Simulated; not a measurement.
# Ca3NP, revPBE: a self-consistent calculation at fixed positions

Program: an electronic-structure code (development build), plane waves with its own PAW datasets. The cell matches entry 1527232 of the Crystallography Open Database, at 1.001 times its volume per atom.

## Input

Lengths are in Å, energies in eV and positions fractional. Keys for the starting density, mixing and convergence are left out.

```yaml
crystal:
  lattice:
    - [4.7312463, 0.0, 0.0]
    - [0.0, 4.7312463, 0.0]
    - [0.0, 0.0, 4.7312463]
  atoms:
    - { symbol: Ca, position: [0.0, 0.5, 0.5] }
    - { symbol: Ca, position: [0.5, 0.0, 0.5] }
    - { symbol: Ca, position: [0.5, 0.5, 0.0] }
    - { symbol: "N", position: [0.5, 0.5, 0.5] }
    - { symbol: P, position: [0.0, 0.0, 0.0] }
kpoints:
  mp_grid: { grid: [4, 4, 4], shift: [0.0, 0.0, 0.0] }
magnetization:
  spin_polarized: false
scf:
  occupations: { method: gaussian, width: 0.0259 }
hamiltonian:
  pseudopotentials: { kind: paw }
  xc: revpbe
basis:
  ecutwfc: 420
```

## Result

- Free energy: -6607.9850 eV per cell, -1321.5970 eV per atom (its zero depends on the PAW datasets)
- Energy extrapolated to zero smearing: -6607.9850 eV per cell
- Valence electrons: 40
- k-points at the start of the run: 10
- Spin: not polarised

Electrons near each atom are the smooth valence density's integral over a sphere (radii in Å: Ca 1.40, N 1.02, P 1.39). The spheres may overlap, only waves up to 11 Å⁻¹ are summed, and the values aren't ionic charges.

| Atom | Electrons |
|---|---|
| Ca 1 | 8.57 |
| Ca 2 | 8.57 |
| Ca 3 | 8.57 |
| N 4 | 4.84 |
| P 5 | 4.30 |

Long-wave Fourier components of the smooth valence density, as its integral over the cell times exp(-iG·r), in electrons:

| h k l | d, Å | Re | Im |
|---|---|---|---|
| 0 0 1 | 4.731 | -8.64 | 0.00 |
| 0 1 0 | 4.731 | -8.64 | 0.00 |
| 1 0 0 | 4.731 | -8.64 | 0.00 |
| 0 1 1 | 3.345 | 0.13 | 0.00 |
| 0 1 -1 | 3.345 | 0.13 | 0.00 |
| 1 0 1 | 3.345 | 0.13 | 0.00 |
| 1 0 -1 | 3.345 | 0.13 | 0.00 |
| 1 1 0 | 3.345 | 0.13 | 0.00 |
| 1 -1 0 | 3.345 | 0.13 | 0.00 |
| 1 1 1 | 2.732 | 13.7 | 0.00 |
| 1 1 -1 | 2.732 | 13.7 | 0.00 |
| 1 -1 1 | 2.732 | 13.7 | 0.00 |
| 1 -1 -1 | 2.732 | 13.7 | 0.00 |
| 0 0 2 | 2.366 | 16.9 | 0.00 |

This state isn't known to be the ground state.
